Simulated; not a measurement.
# ThPb3, a composed functional: a self-consistent calculation at fixed positions

Program: an electronic-structure code (development build), plane waves with its own PAW datasets. The cell is strained, with displaced atoms. It was generated, and needn't be a real material.

## Input

Lengths are in Å, energies in eV and positions fractional. Keys for the starting density, mixing and convergence are left out.

```yaml
crystal:
  lattice:
    - [4.906293, 0.079881, -0.035261]
    - [0.079881, 4.939093, -0.002751]
    - [-0.035261, -0.002751, 4.882936]
  atoms:
    - { symbol: Th, position: [0.991191, 0.019134, 0.883144] }
    - { symbol: Pb, position: [0.938769, 0.460272, 0.491877] }
    - { symbol: Pb, position: [0.504184, 0.045117, 0.511865] }
    - { symbol: Pb, position: [0.51767, 0.496929, 0.083367] }
kpoints:
  mp_grid: { grid: [2, 2, 2], shift: [0, 0, 0] }
magnetization:
  spin_polarized: false
scf:
  occupations: { method: fermi_dirac }
hamiltonian:
  pseudopotentials: { kind: paw }
  xc:
    exchange: pbe
    correlation: pbe
    exx: { coeff: 0.169, omega: 0.294 }
basis:
  ecutwfc: 420
```

## Result

The hybrid ran on the mesh above. Its free energy and density were then corrected to a 4×4×4 mesh, by adding the change that a PBE run showed between the two meshes.

- Free energy: -48961.0654 eV per cell, -12240.2663 eV per atom (its zero depends on the PAW datasets)
- Valence electrons: 54
- k-points at the start of the run: 8
- Spin: not polarised

Electrons near each atom are the smooth valence density's integral over a sphere (radii in Å: Th 1.40, Pb 1.40). The spheres may overlap, only waves up to 11 Å⁻¹ are summed, and the values aren't ionic charges.

| Atom | Electrons |
|---|---|
| Th 1 | 8.54 |
| Pb 2 | 12.22 |
| Pb 3 | 12.20 |
| Pb 4 | 12.11 |

Long-wave Fourier components of the smooth valence density, as its integral over the cell times exp(-iG·r), in electrons:

| h k l | d, Å | Re | Im |
|---|---|---|---|
| 0 1 0 | 4.937 | -3.44 | -6.83 |
| 1 0 0 | 4.904 | -4.05 | 5.95 |
| 0 0 1 | 4.883 | -6.71 | -0.06 |
| 1 1 0 | 3.537 | -1.66 | -3.66 |
| 1 0 -1 | 3.485 | -3.70 | -8.97 |
| 0 1 -1 | 3.473 | -4.33 | -4.71 |
| 0 1 1 | 3.470 | -3.43 | 12.5 |
| 1 0 1 | 3.435 | -2.92 | 4.05 |
| 1 -1 0 | 3.424 | -3.59 | -3.50 |
| 1 1 -1 | 2.879 | 21.8 | 2.79 |
| 1 1 1 | 2.850 | 20.4 | -0.16 |
| 1 -1 -1 | 2.816 | 22.8 | 3.80 |
| 1 -1 1 | 2.791 | 20.8 | 0.84 |
| 0 2 0 | 2.469 | 18.3 | -0.76 |

This state isn't known to be the ground state.
